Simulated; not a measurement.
# VBa15O16, PBE +U: a self-consistent calculation at fixed positions

Program: an electronic-structure code (development build), plane waves with its own PAW datasets. The cell is a crystal's, with a point defect. It was generated, and needn't be a real material.

## Input

Lengths are in Å, energies in eV and positions fractional. Keys for the starting density, mixing and convergence are left out.

```yaml
crystal:
  lattice:
    - [-5.53064325, 5.53064325, 5.53064325]
    - [5.53064325, -5.53064325, 5.53064325]
    - [5.53064325, 5.53064325, -5.53064325]
  atoms:
    - { symbol: V, position: [0.0, 0.0, 0.0], spin: 3.0 }
    - { symbol: Ba, position: [0.0, 0.25, 0.75] }
    - { symbol: Ba, position: [0.0, 0.5, 0.5] }
    - { symbol: Ba, position: [0.0, 0.75, 0.25] }
    - { symbol: Ba, position: [0.25, 0.0, 0.75] }
    - { symbol: Ba, position: [0.25, 0.25, 0.5] }
    - { symbol: Ba, position: [0.25, 0.5, 0.25] }
    - { symbol: Ba, position: [0.25, 0.75, 0.0] }
    - { symbol: Ba, position: [0.5, 0.0, 0.5] }
    - { symbol: Ba, position: [0.5, 0.25, 0.25] }
    - { symbol: Ba, position: [0.5, 0.5, 0.0] }
    - { symbol: Ba, position: [0.5, 0.75, 0.75] }
    - { symbol: Ba, position: [0.75, 0.0, 0.25] }
    - { symbol: Ba, position: [0.75, 0.25, 0.0] }
    - { symbol: Ba, position: [0.75, 0.5, 0.75] }
    - { symbol: Ba, position: [0.75, 0.75, 0.5] }
    - { symbol: O, position: [0.5, 0.5, 0.5] }
    - { symbol: O, position: [0.5, 0.75, 0.25] }
    - { symbol: O, position: [0.5, 0.0, 0.0] }
    - { symbol: O, position: [0.5, 0.25, 0.75] }
    - { symbol: O, position: [0.75, 0.5, 0.25] }
    - { symbol: O, position: [0.75, 0.75, 0.0] }
    - { symbol: O, position: [0.75, 0.0, 0.75] }
    - { symbol: O, position: [0.75, 0.25, 0.5] }
    - { symbol: O, position: [0.0, 0.5, 0.0] }
    - { symbol: O, position: [0.0, 0.75, 0.75] }
    - { symbol: O, position: [0.0, 0.0, 0.5] }
    - { symbol: O, position: [0.0, 0.25, 0.25] }
    - { symbol: O, position: [0.25, 0.5, 0.75] }
    - { symbol: O, position: [0.25, 0.75, 0.5] }
    - { symbol: O, position: [0.25, 0.0, 0.25] }
    - { symbol: O, position: [0.25, 0.25, 0.0] }
kpoints:
  mp_grid: { grid: [3, 3, 3], shift: [0.5, 0.5, 0.5] }
magnetization:
  spin_polarized: true
scf:
  occupations: { method: fermi_dirac, width: 0.0458 }
hamiltonian:
  pseudopotentials: { kind: paw }
  xc: pbe
  hubbard:
    projectors: all-electron-ortho-atomic
    sites: [{ species: V, l: d, u_eff: 5.95 }]
basis:
  ecutwfc: 420
```

## Result

- Free energy: -101269.6050 eV per cell, -3164.6752 eV per atom (its zero depends on the PAW datasets)
- Energy extrapolated to zero smearing: -101269.6050 eV per cell
- Valence electrons: 259
- k-points at the start of the run: 4
- Spin: collinear

Electrons near each atom are the smooth valence density's integral over a sphere (radii in Å: V 1.40, Ba 1.40, O 0.95). The spheres may overlap, only waves up to 11 Å⁻¹ are summed, and the values aren't ionic charges. The spin moments are the program's own, from other spheres that don't overlap.

| Atom | Electrons | Spin moment, μB |
|---|---|---|
| V 1 | 11.28 | 2.71 |
| Ba 2 | 7.42 | 0.00 |
| Ba 3 | 7.42 | 0.00 |
| Ba 4 | 7.42 | 0.00 |
| Ba 5 | 7.42 | 0.00 |
| Ba 6 | 7.42 | 0.00 |
| Ba 7 | 7.42 | 0.00 |
| Ba 8 | 7.42 | 0.00 |
| Ba 9 | 7.42 | 0.00 |
| Ba 10 | 7.42 | 0.00 |
| Ba 11 | 7.42 | 0.00 |
| Ba 12 | 7.42 | 0.00 |
| Ba 13 | 7.42 | 0.00 |
| Ba 14 | 7.42 | 0.00 |
| Ba 15 | 7.42 | 0.00 |
| Ba 16 | 7.42 | 0.00 |
| O 17 | 5.58 | 0.00 |
| O 18 | 5.58 | 0.00 |
| O 19 | 5.58 | 0.00 |
| O 20 | 5.58 | 0.00 |
| O 21 | 5.58 | 0.00 |
| O 22 | 5.55 | -0.03 |
| O 23 | 5.55 | -0.03 |
| O 24 | 5.58 | 0.00 |
| O 25 | 5.58 | 0.00 |
| O 26 | 5.55 | -0.03 |
| O 27 | 5.58 | 0.00 |
| O 28 | 5.55 | -0.03 |
| O 29 | 5.58 | 0.00 |
| O 30 | 5.58 | 0.00 |
| O 31 | 5.55 | -0.03 |
| O 32 | 5.55 | -0.03 |

Eigenvalues of the Hubbard occupation matrices (spin up; spin down):

- V 1 3d: 0.09 0.09 1.00 1.00 1.00; 0.01 0.01 0.01 0.05 0.05

Long-wave Fourier components of the smooth valence density, as its integral over the cell times exp(-iG·r), in electrons:

| h k l | d, Å | Re | Im |
|---|---|---|---|
| 0 0 1 | 7.822 | 3.57 | 0.00 |
| 0 1 0 | 7.822 | 3.57 | 0.00 |
| 0 1 -1 | 7.822 | 3.57 | 0.00 |
| 1 0 0 | 7.822 | 3.57 | 0.00 |
| 1 0 -1 | 7.822 | 3.57 | 0.00 |
| 1 -1 0 | 7.822 | 3.57 | 0.00 |
| 1 1 -1 | 5.531 | 3.86 | 0.00 |
| 1 -1 1 | 5.531 | 3.86 | 0.00 |
| 1 -1 -1 | 5.531 | 3.86 | 0.00 |
| 0 1 1 | 4.516 | 4.27 | 0.00 |
| 0 1 -2 | 4.516 | 4.27 | 0.00 |
| 0 2 -1 | 4.516 | 4.27 | 0.00 |
| 1 0 1 | 4.516 | 4.27 | 0.00 |
| 1 0 -2 | 4.516 | 4.27 | 0.00 |

This state isn't known to be the ground state.
